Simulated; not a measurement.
# Hg6Ge3La2, PBE: a self-consistent calculation at fixed positions

Program: an electronic-structure code (development build), plane waves with its own PAW datasets. The cell is disordered. It was generated, and needn't be a real material.

## Input

Lengths are in Å, energies in eV and positions fractional. Keys for the starting density, mixing and convergence are left out.

```yaml
crystal:
  lattice:
    - [7.566852, -0.949563, 0.858761]
    - [1.438755, 6.859095, 0.664433]
    - [-0.101404, -0.251462, 5.958553]
  atoms:
    - { symbol: Hg, position: [0.289697, 0.563568, 0.1838] }
    - { symbol: Hg, position: [0.62246, 0.369743, 0.023963] }
    - { symbol: Hg, position: [0.78521, 0.163282, 0.655432] }
    - { symbol: Ge, position: [0.405458, 0.568423, 0.716192] }
    - { symbol: Ge, position: [0.361332, 0.907591, 0.941067] }
    - { symbol: Ge, position: [0.091591, 0.442433, 0.579511] }
    - { symbol: La, position: [0.922016, 0.996368, 0.154487] }
    - { symbol: La, position: [0.404529, 0.108954, 0.425326] }
    - { symbol: Hg, position: [0.952429, 0.532853, 0.017823] }
    - { symbol: Hg, position: [0.084455, 0.836043, 0.64709] }
    - { symbol: Hg, position: [0.620879, 0.676345, 0.325888] }
kpoints:
  mp_grid: { grid: [3, 3, 3], shift: [0.0, 0.0, 0.0] }
magnetization:
  spin_polarized: false
scf:
  occupations: { method: fermi_dirac }
  lower_state_search: "off"
hamiltonian:
  pseudopotentials: { kind: paw }
  xc: pbe
basis:
  ecutwfc: 420
```

## Result

- Free energy: -108266.3786 eV per cell, -9842.3981 eV per atom (its zero depends on the PAW datasets)
- Energy extrapolated to zero smearing: -108266.2722 eV per cell
- Valence electrons: 184
- k-points at the start of the run: 14
- Spin: not polarised

Electrons near each atom are the smooth valence density's integral over a sphere (radii in Å: Hg 1.40, Ge 1.40, La 1.40). The spheres may overlap, only waves up to 11 Å⁻¹ are summed, and the values aren't ionic charges.

| Atom | Electrons |
|---|---|
| Hg 1 | 18.62 |
| Hg 2 | 18.64 |
| Hg 3 | 18.58 |
| Ge 4 | 12.70 |
| Ge 5 | 12.69 |
| Ge 6 | 12.67 |
| La 7 | 8.10 |
| La 8 | 8.11 |
| Hg 9 | 18.58 |
| Hg 10 | 18.60 |
| Hg 11 | 18.58 |

Long-wave Fourier components of the smooth valence density, as its integral over the cell times exp(-iG·r), in electrons:

| h k l | d, Å | Re | Im |
|---|---|---|---|
| 1 0 0 | 7.607 | -1.36 | -3.48 |
| 0 1 0 | 7.004 | -33.6 | 16.4 |
| 0 0 1 | 5.930 | 8.76 | 4.76 |
| 1 1 0 | 5.392 | 34.1 | 6.95 |
| 1 -1 0 | 4.943 | -21.4 | 5.06 |
| 1 0 1 | 4.911 | -3.07 | 23.2 |
| 0 1 1 | 4.620 | -8.22 | 16.5 |
| 1 0 -1 | 4.473 | -12.9 | -14.0 |
| 0 1 -1 | 4.437 | -29.1 | -17.6 |
| 1 1 1 | 4.203 | -4.06 | 13.5 |
| 1 -1 1 | 3.861 | -10.1 | -43.8 |
| 1 1 -1 | 3.805 | 11.1 | -28.0 |
| 2 0 0 | 3.803 | 5.89 | -0.13 |
| 1 -1 -1 | 3.735 | -21.0 | 0.48 |

This state isn't known to be the ground state.
